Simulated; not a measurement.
# SbO6GaSr2, PBE: a self-consistent calculation at fixed positions

Program: an electronic-structure code (development build), plane waves with its own PAW datasets. The cell is a known structure type with other elements put in, then strained and with its atoms displaced. It was generated, and needn't be a real material.

## Input

Lengths are in Å, energies in eV and positions fractional. Keys for the starting density, mixing and convergence are left out.

```yaml
crystal:
  lattice:
    - [0.002534, 4.008205, 4.010082]
    - [4.010575, 0.003298, 4.009318]
    - [4.011007, 4.007873, 0.002866]
  atoms:
    - { symbol: Sb, position: [0.019136, 0.000169, 0.988946] }
    - { symbol: O, position: [0.751414, 0.245355, 0.221346] }
    - { symbol: O, position: [0.214939, 0.756278, 0.257064] }
    - { symbol: O, position: [0.251448, 0.760405, 0.771179] }
    - { symbol: O, position: [0.758731, 0.246746, 0.749472] }
    - { symbol: O, position: [0.247765, 0.245214, 0.728979] }
    - { symbol: O, position: [0.770022, 0.769254, 0.240204] }
    - { symbol: Ga, position: [0.500022, 0.505306, 0.494297] }
    - { symbol: Sr, position: [0.233114, 0.244051, 0.268694] }
    - { symbol: Sr, position: [0.756007, 0.742481, 0.746519] }
kpoints:
  mp_grid: { grid: [4, 4, 4], shift: [0.5, 0.5, 0.5] }
magnetization:
  spin_polarized: false
scf:
  occupations: { method: fermi_dirac, width: 0.0342 }
  lower_state_search: "off"
hamiltonian:
  pseudopotentials: { kind: paw }
  xc: pbe
basis:
  ecutwfc: 420
```

## Result

- Free energy: -20766.0212 eV per cell, -2076.6021 eV per atom (its zero depends on the PAW datasets)
- Energy extrapolated to zero smearing: -20766.0212 eV per cell
- Valence electrons: 84
- k-points at the start of the run: 32
- Spin: not polarised

Electrons near each atom are the smooth valence density's integral over a sphere (radii in Å: Sb 1.40, O 0.95, Ga 1.40, Sr 1.40). The spheres may overlap, only waves up to 11 Å⁻¹ are summed, and the values aren't ionic charges.

| Atom | Electrons |
|---|---|
| Sb 1 | 14.66 |
| O 2 | 5.75 |
| O 3 | 5.80 |
| O 4 | 5.81 |
| O 5 | 5.73 |
| O 6 | 5.78 |
| O 7 | 5.75 |
| Ga 8 | 12.12 |
| Sr 9 | 8.00 |
| Sr 10 | 7.99 |

Long-wave Fourier components of the smooth valence density, as its integral over the cell times exp(-iG·r), in electrons:

| h k l | d, Å | Re | Im |
|---|---|---|---|
| 1 1 1 | 4.631 | 5.80 | -0.54 |
| 1 0 0 | 4.628 | 3.83 | -1.16 |
| 0 0 1 | 4.627 | 0.75 | 0.43 |
| 0 1 0 | 4.626 | 2.27 | 0.27 |
| 0 1 1 | 4.010 | 18.9 | 0.99 |
| 1 1 0 | 4.008 | 18.8 | -1.04 |
| 1 0 1 | 4.006 | 18.7 | -0.08 |
| 1 2 1 | 2.836 | 17.4 | 0.89 |
| 1 1 2 | 2.835 | 17.2 | 0.66 |
| 2 1 1 | 2.835 | 17.1 | -1.65 |
| 1 0 -1 | 2.834 | 16.6 | 1.32 |
| 1 -1 0 | 2.833 | 16.9 | -1.76 |
| 0 1 -1 | 2.832 | 16.8 | 0.37 |
| 1 2 2 | 2.419 | -1.87 | 0.14 |

This state isn't known to be the ground state.
